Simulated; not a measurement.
# Fe2LuSi2, r2SCAN: a self-consistent calculation at fixed positions

Program: an electronic-structure code (development build), plane waves with its own PAW datasets. The cell is a known structure type with other elements put in, at an estimated volume. It was generated, and needn't be a real material.

## Input

Lengths are in Å, energies in eV and positions fractional. Keys for the starting density, mixing and convergence are left out.

```yaml
crystal:
  lattice:
    - [0.0, 3.86066, 0.0]
    - [3.86066, 0.0, 0.0]
    - [1.93033, 1.93033, -5.124008]
  atoms:
    - { symbol: Fe, position: [0.75, 0.25, 0.5] }
    - { symbol: Fe, position: [0.25, 0.75, 0.5] }
    - { symbol: Lu, position: [0.0, 0.0, 0.0] }
    - { symbol: Si, position: [0.375, 0.375, 0.25] }
    - { symbol: Si, position: [0.625, 0.625, 0.75] }
kpoints:
  mp_grid: { grid: [5, 5, 4], shift: [0.0, 0.0, 0.5] }
magnetization:
  spin_polarized: false
scf:
  occupations: { method: fermi_dirac }
  lower_state_search: "off"
hamiltonian:
  pseudopotentials: { kind: paw }
  xc: r2scan
basis:
  ecutwfc: 500
```

## Result

- Free energy: -24995.6520 eV per cell, -4999.1304 eV per atom (its zero depends on the PAW datasets)
- Energy extrapolated to zero smearing: -24995.5534 eV per cell
- Valence electrons: 65
- k-points at the start of the run: 30
- Spin: not polarised

Electrons near each atom are the smooth valence density's integral over a sphere (radii in Å: Fe 1.40, Lu 1.40, Si 1.40). The spheres may overlap, only waves up to 11 Å⁻¹ are summed, and the values aren't ionic charges.

| Atom | Electrons |
|---|---|
| Fe 1 | 16.10 |
| Fe 2 | 16.10 |
| Lu 3 | 22.83 |
| Si 4 | 3.84 |
| Si 5 | 3.84 |

Long-wave Fourier components of the smooth valence density, as its integral over the cell times exp(-iG·r), in electrons:

| h k l | d, Å | Re | Im |
|---|---|---|---|
| 0 0 1 | 5.124 | -6.93 | 0.00 |
| 0 1 0 | 3.613 | 16.5 | 0.00 |
| 0 1 1 | 3.613 | 16.5 | 0.00 |
| 1 0 0 | 3.613 | 16.5 | 0.00 |
| 1 0 1 | 3.613 | 16.5 | 0.00 |
| 1 1 1 | 2.730 | -3.89 | 0.00 |
| 1 -1 0 | 2.730 | -3.89 | 0.00 |
| 0 0 2 | 2.562 | 34.8 | 0.00 |
| 0 1 2 | 2.558 | 16.4 | 0.00 |
| 0 1 -1 | 2.558 | 16.4 | 0.00 |
| 1 0 2 | 2.558 | 16.4 | 0.00 |
| 1 0 -1 | 2.558 | 16.4 | 0.00 |
| 1 1 0 | 2.409 | 34.5 | 0.00 |
| 1 1 2 | 2.409 | 34.5 | 0.00 |

This state isn't known to be the ground state.
